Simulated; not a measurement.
# Pt3Sn2Rb2, PBE: a self-consistent calculation at fixed positions

Program: an electronic-structure code (development build), plane waves with its own PAW datasets. The cell is a known structure type with other elements put in, at an estimated volume. It was generated, and needn't be a real material.

## Input

Lengths are in Å, energies in eV and positions fractional. Keys for the starting density, mixing and convergence are left out.

```yaml
crystal:
  lattice:
    - [3.191501, 5.527841, 0.0]
    - [-3.191501, 5.527841, 0.0]
    - [0.0, -3.685224, 5.279317]
  atoms:
    - { symbol: Pt, position: [0.0, 0.0, 0.5] }
    - { symbol: Pt, position: [0.5, 0.0, 0.5] }
    - { symbol: Pt, position: [0.0, 0.5, 0.5] }
    - { symbol: Sn, position: [0.2351, 0.2351, 0.7053] }
    - { symbol: Sn, position: [0.7649, 0.7649, 0.2947] }
    - { symbol: Rb, position: [0.0, 0.0, 0.0] }
    - { symbol: Rb, position: [0.5, 0.5, 0.5] }
kpoints:
  mp_grid: { grid: [4, 4, 4], shift: [0.0, 0.0, 0.0] }
magnetization:
  spin_polarized: false
scf:
  occupations: { method: fermi_dirac }
  lower_state_search: "off"
hamiltonian:
  pseudopotentials: { kind: paw }
  xc: pbe
basis:
  ecutwfc: 420
```

## Result

- Free energy: -56140.0333 eV per cell, -8020.0048 eV per atom (its zero depends on the PAW datasets)
- Energy extrapolated to zero smearing: -56140.0076 eV per cell
- Valence electrons: 100
- k-points at the start of the run: 13
- Spin: not polarised

Electrons near each atom are the smooth valence density's integral over a sphere (radii in Å: Pt 1.40, Sn 1.40, Rb 1.40). The spheres may overlap, only waves up to 11 Å⁻¹ are summed, and the values aren't ionic charges.

| Atom | Electrons |
|---|---|
| Pt 1 | 17.74 |
| Pt 2 | 17.74 |
| Pt 3 | 17.74 |
| Sn 4 | 13.83 |
| Sn 5 | 13.83 |
| Rb 6 | 7.54 |
| Rb 7 | 7.54 |

Long-wave Fourier components of the smooth valence density, as its integral over the cell times exp(-iG·r), in electrons:

| h k l | d, Å | Re | Im |
|---|---|---|---|
| 0 0 1 | 5.279 | -52.1 | 0.00 |
| 0 1 0 | 5.219 | 17.3 | 0.00 |
| 1 1 -1 | 5.219 | 17.3 | 0.00 |
| 1 0 0 | 5.219 | 17.3 | 0.00 |
| 1 1 0 | 4.533 | -23.0 | 0.00 |
| 0 1 -1 | 4.533 | -23.0 | 0.00 |
| 1 0 -1 | 4.533 | -23.0 | 0.00 |
| 0 1 1 | 3.219 | 13.6 | 0.00 |
| 1 1 -2 | 3.219 | 13.6 | 0.00 |
| 1 0 1 | 3.219 | 13.6 | 0.00 |
| 1 2 -1 | 3.192 | 14.4 | 0.00 |
| 2 1 -1 | 3.192 | 14.4 | 0.00 |
| 1 -1 0 | 3.192 | 14.4 | 0.00 |
| 0 1 -2 | 2.748 | 16.6 | 0.00 |

This state isn't known to be the ground state.
